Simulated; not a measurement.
# Co2N2, PBE: a self-consistent calculation at fixed positions

Program: an electronic-structure code (development build), plane waves with its own PAW datasets. The cell is a known structure type with other elements put in, at an estimated volume. It was generated, and needn't be a real material.

## Input

Lengths are in Å, energies in eV and positions fractional. Keys for the starting density, mixing and convergence are left out.

```yaml
crystal:
  lattice:
    - [4.03936092, 2.01968046, 2.01968046]
    - [2.01968046, 4.03936092, 2.01968046]
    - [2.01968046, 2.01968046, 4.03936092]
  atoms:
    - { symbol: Co, position: [0.0, 0.0, 0.0], spin: 3.0 }
    - { symbol: Co, position: [0.5, 0.5, 0.5], spin: 3.0 }
    - { symbol: "N", position: [0.25, 0.25, 0.25] }
    - { symbol: "N", position: [0.75, 0.75, 0.75] }
kpoints:
  mp_grid: { grid: [7, 7, 7], shift: [0.0, 0.0, 0.0] }
magnetization:
  spin_polarized: true
scf:
  occupations: { method: fermi_dirac }
hamiltonian:
  pseudopotentials: { kind: paw }
  xc: pbe
basis:
  ecutwfc: 420
```

## Result

- Free energy: -11018.3654 eV per cell, -2754.5914 eV per atom (its zero depends on the PAW datasets)
- Energy extrapolated to zero smearing: -11018.2812 eV per cell
- Valence electrons: 44
- k-points at the start of the run: 44
- Spin: collinear, with every site's spin moment under 0.01 μB

Electrons near each atom are the smooth valence density's integral over a sphere (radii in Å: Co 1.39, N 1.02). The spheres may overlap, only waves up to 11 Å⁻¹ are summed, and the values aren't ionic charges.

| Atom | Electrons |
|---|---|
| Co 1 | 17.31 |
| Co 2 | 17.31 |
| N 3 | 4.90 |
| N 4 | 4.90 |

Long-wave Fourier components of the smooth valence density, as its integral over the cell times exp(-iG·r), in electrons:

| h k l | d, Å | Re | Im |
|---|---|---|---|
| 2 2 2 | 2.332 | 16.4 | 0.00 |
| 0 1 1 | 2.332 | 16.4 | 0.00 |
| 1 0 1 | 2.332 | 16.4 | 0.00 |
| 1 1 0 | 2.332 | 16.4 | 0.00 |
| 1 1 2 | 2.020 | 23.4 | 0.00 |
| 1 2 1 | 2.020 | 23.4 | 0.00 |
| 2 1 1 | 2.020 | 23.4 | 0.00 |
| 3 3 2 | 1.428 | 15.1 | 0.00 |
| 0 1 -1 | 1.428 | 15.1 | 0.00 |
| 1 0 -1 | 1.428 | 15.1 | 0.00 |
| 1 -1 0 | 1.428 | 15.1 | 0.00 |
| 2 3 3 | 1.428 | 15.1 | 0.00 |
| 3 2 3 | 1.428 | 15.1 | 0.00 |
| 1 2 3 | 1.218 | 9.42 | 0.00 |

This state isn't known to be the ground state.
